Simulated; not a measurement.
# PbS3Zr, r2SCAN: a self-consistent calculation at fixed positions

Program: an electronic-structure code (development build), plane waves with its own PAW datasets. The cell is a known structure type with other elements put in, at an estimated volume. It was generated, and needn't be a real material.

## Input

Lengths are in Å, energies in eV and positions fractional. Keys for the starting density, mixing and convergence are left out.

```yaml
crystal:
  lattice:
    - [3.424618, 3.428688, 0.0]
    - [3.424618, -3.428688, 0.0]
    - [0.0, 0.0, -4.807257]
  atoms:
    - { symbol: Pb, position: [0.0, 0.0, 0.0] }
    - { symbol: S, position: [0.482, 0.038, 0.5] }
    - { symbol: S, position: [0.962, 0.518, 0.5] }
    - { symbol: S, position: [0.48, 0.52, 0.0] }
    - { symbol: Zr, position: [0.469, 0.531, 0.5] }
kpoints:
  mp_grid: { grid: [4, 4, 4], shift: [0.5, 0.5, 0.0] }
magnetization:
  spin_polarized: false
scf:
  occupations: { method: fermi_dirac }
  lower_state_search: "off"
hamiltonian:
  pseudopotentials: { kind: paw }
  xc: r2scan
basis:
  ecutwfc: 500
```

## Result

- Free energy: -18838.5076 eV per cell, -3767.7015 eV per atom (its zero depends on the PAW datasets)
- Energy extrapolated to zero smearing: -18838.5071 eV per cell
- Valence electrons: 44
- k-points at the start of the run: 18
- Spin: not polarised

Electrons near each atom are the smooth valence density's integral over a sphere (radii in Å: Pb 1.40, S 1.32, Zr 1.40). The spheres may overlap, only waves up to 11 Å⁻¹ are summed, and the values aren't ionic charges.

| Atom | Electrons |
|---|---|
| Pb 1 | 11.64 |
| S 2 | 5.51 |
| S 3 | 5.51 |
| S 4 | 5.53 |
| Zr 5 | 10.34 |

Long-wave Fourier components of the smooth valence density, as the integral over the cell of the density times exp(-iG·r), in electrons:

| h k l | d, Å | Re | Im |
|---|---|---|---|
| 0 1 0 | 4.846 | -2.65 | 1.70 |
| 1 0 0 | 4.846 | -2.65 | -1.70 |
| 0 0 1 | 4.807 | -2.73 | 0.00 |
| 1 -1 0 | 3.429 | 11.6 | 1.09 |
| 1 1 0 | 3.425 | 11.8 | 0.00 |
| 0 1 1 | 3.413 | 11.7 | -0.47 |
| 0 1 -1 | 3.413 | 11.7 | -0.47 |
| 1 0 1 | 3.413 | 11.7 | 0.47 |
| 1 0 -1 | 3.413 | 11.7 | 0.47 |
| 1 -1 1 | 2.791 | 8.55 | 0.20 |
| 1 -1 -1 | 2.791 | 8.55 | 0.20 |
| 1 1 1 | 2.789 | 8.48 | 0.00 |
| 1 1 -1 | 2.789 | 8.48 | 0.00 |
| 0 2 0 | 2.423 | 14.6 | -3.24 |

This state isn't known to be the ground state.
